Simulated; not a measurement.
# CdN3O6Rb, PBE: a self-consistent calculation at fixed positions

Program: an electronic-structure code (development build), plane waves with its own PAW datasets. The cell is disordered. It was generated, and needn't be a real material.

## Input

Lengths are in Å, energies in eV and positions fractional. Keys for the starting density, mixing and convergence are left out.

```yaml
crystal:
  lattice:
    - [5.472249, -0.174549, -0.703851]
    - [-0.242377, 5.938714, -0.615404]
    - [0.188449, -2.131316, 5.660825]
  atoms:
    - { symbol: Cd, position: [0.215341, 0.399018, 0.750162] }
    - { symbol: "N", position: [0.08785, 0.934844, 0.423815] }
    - { symbol: "N", position: [0.182288, 0.956133, 0.778458] }
    - { symbol: "N", position: [0.813826, 0.843517, 0.669925] }
    - { symbol: O, position: [0.183604, 0.882205, 0.079079] }
    - { symbol: O, position: [0.750395, 0.928823, 0.258538] }
    - { symbol: O, position: [0.270299, 0.266587, 0.295085] }
    - { symbol: O, position: [0.521146, 0.602403, 0.603508] }
    - { symbol: O, position: [0.31405, 0.658493, 0.330072] }
    - { symbol: O, position: [0.573368, 0.181758, 0.519946] }
    - { symbol: Rb, position: [0.759597, 0.365839, 0.121287] }
kpoints:
  mp_grid: { grid: [4, 4, 4], shift: [0.5, 0.5, 0.5] }
magnetization:
  spin_polarized: false
scf:
  occupations: { method: fermi_dirac }
  lower_state_search: "off"
hamiltonian:
  pseudopotentials: { kind: paw }
  xc: pbe
basis:
  ecutwfc: 420
```

## Result

- Free energy: -16043.6972 eV per cell, -1458.5179 eV per atom (its zero depends on the PAW datasets)
- Energy extrapolated to zero smearing: -16043.5222 eV per cell
- Valence electrons: 80
- k-points at the start of the run: 32
- Spin: not polarised

Electrons near each atom are the smooth valence density's integral over a sphere (radii in Å: Cd 1.40, N 1.02, O 0.95, Rb 1.40). The spheres may overlap, only waves up to 11 Å⁻¹ are summed, and the values aren't ionic charges.

| Atom | Electrons |
|---|---|
| Cd 1 | 18.35 |
| N 2 | 4.10 |
| N 3 | 4.14 |
| N 4 | 4.10 |
| O 5 | 5.19 |
| O 6 | 5.16 |
| O 7 | 5.17 |
| O 8 | 5.20 |
| O 9 | 5.16 |
| O 10 | 5.17 |
| Rb 11 | 7.45 |

Long-wave Fourier components of the smooth valence density, as its integral over the cell times exp(-iG·r), in electrons:

| h k l | d, Å | Re | Im |
|---|---|---|---|
| 1 0 0 | 5.473 | 0.29 | -19.1 |
| 0 0 1 | 5.375 | -9.61 | 4.49 |
| 0 1 0 | 5.314 | -4.38 | -5.21 |
| 0 1 -1 | 5.115 | -5.67 | 10.4 |
| 1 0 -1 | 4.079 | -3.74 | -2.25 |
| 1 -1 0 | 4.029 | 11.7 | 7.72 |
| 1 1 -1 | 3.756 | 7.07 | 3.58 |
| 1 -1 1 | 3.719 | -17.4 | 4.54 |
| 1 0 1 | 3.631 | 19.1 | 2.07 |
| 1 1 0 | 3.628 | 2.22 | 11.6 |
| 0 1 1 | 3.134 | 4.36 | -11.2 |
| 0 1 -2 | 3.012 | 8.12 | 1.57 |
| 0 2 -1 | 2.980 | 10.2 | 3.50 |
| 1 -1 -1 | 2.885 | 2.24 | -12.9 |

This state isn't known to be the ground state.
